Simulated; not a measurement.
# O8Zn2Ag4Ge2, a composed functional: a self-consistent calculation at fixed positions

Program: an electronic-structure code (development build), plane waves with its own PAW datasets. The cell is strained, with displaced atoms. It was generated, and needn't be a real material.

## Input

Lengths are in Å, energies in eV and positions fractional. Keys for the starting density, mixing and convergence are left out.

```yaml
crystal:
  lattice:
    - [7.23031, 0.032392, 4.8e-05]
    - [0.025499, 5.762903, -0.020066]
    - [0.023994, -0.019568, 5.634805]
  atoms:
    - { symbol: O, position: [0.263077, 0.775662, 0.344847] }
    - { symbol: O, position: [0.764255, 0.221441, 0.83303] }
    - { symbol: Zn, position: [0.014417, 0.185879, 0.001745] }
    - { symbol: Zn, position: [0.514467, 0.813605, 0.506375] }
    - { symbol: O, position: [0.732488, 0.645589, 0.423518] }
    - { symbol: O, position: [0.236666, 0.352561, 0.932393] }
    - { symbol: O, position: [0.535593, 0.107693, 0.394817] }
    - { symbol: O, position: [0.034645, 0.890908, 0.888116] }
    - { symbol: Ag, position: [0.748251, 0.702014, 0.992738] }
    - { symbol: Ag, position: [0.250852, 0.307667, 0.492538] }
    - { symbol: Ge, position: [0.265359, 0.685997, 0.003164] }
    - { symbol: Ge, position: [0.761377, 0.317735, 0.499349] }
    - { symbol: O, position: [0.925871, 0.165814, 0.331327] }
    - { symbol: O, position: [0.430146, 0.833725, 0.836737] }
    - { symbol: Ag, position: [0.495525, 0.197991, 0.010065] }
    - { symbol: Ag, position: [0.998907, 0.7999, 0.513053] }
kpoints:
  mp_grid: { grid: [3, 3, 3], shift: [0.0, 0.5, 0.5] }
magnetization:
  spin_polarized: false
scf:
  occupations: { method: fermi_dirac }
  lower_state_search: "off"
hamiltonian:
  pseudopotentials: { kind: paw }
  xc: { exchange: r2scan, correlation: pbe }
basis:
  ecutwfc: 500
```

## Result

- Free energy: -50210.6609 eV per cell, -3138.1663 eV per atom (its zero depends on the PAW datasets)
- Energy extrapolated to zero smearing: -50210.6503 eV per cell
- Valence electrons: 176
- k-points at the start of the run: 14
- Spin: not polarised

Electrons near each atom are the smooth valence density's integral over a sphere (radii in Å: O 0.95, Zn 1.40, Ag 1.40, Ge 1.40). The spheres may overlap, only waves up to 11 Å⁻¹ are summed, and the values aren't ionic charges.

| Atom | Electrons |
|---|---|
| O 1 | 5.62 |
| O 2 | 5.61 |
| Zn 3 | 11.99 |
| Zn 4 | 12.04 |
| O 5 | 5.67 |
| O 6 | 5.67 |
| O 7 | 5.67 |
| O 8 | 5.67 |
| Ag 9 | 17.79 |
| Ag 10 | 17.78 |
| Ge 11 | 13.45 |
| Ge 12 | 13.53 |
| O 13 | 5.75 |
| O 14 | 5.75 |
| Ag 15 | 18.10 |
| Ag 16 | 18.10 |

Long-wave Fourier components of the smooth valence density, as the integral over the cell of the density times exp(-iG·r), in electrons:

| h k l | d, Å | Re | Im |
|---|---|---|---|
| 1 0 0 | 7.230 | -0.76 | -0.18 |
| 0 1 0 | 5.763 | 7.78 | 0.53 |
| 0 0 1 | 5.635 | -0.18 | 0.33 |
| 1 1 0 | 4.526 | -3.38 | 6.98 |
| 1 -1 0 | 4.487 | 3.50 | -5.55 |
| 1 0 1 | 4.454 | -9.26 | -0.42 |
| 1 0 -1 | 4.435 | -8.07 | -3.01 |
| 0 1 -1 | 4.043 | 4.50 | -1.72 |
| 0 1 1 | 4.015 | -2.08 | -0.38 |
| 2 0 0 | 3.615 | -6.77 | 4.34 |
| 1 1 -1 | 3.534 | 1.92 | 0.22 |
| 1 -1 1 | 3.524 | 2.66 | 3.79 |
| 1 1 1 | 3.524 | 0.40 | 2.64 |
| 1 -1 -1 | 3.496 | 3.44 | 1.47 |

This state isn't known to be the ground state.
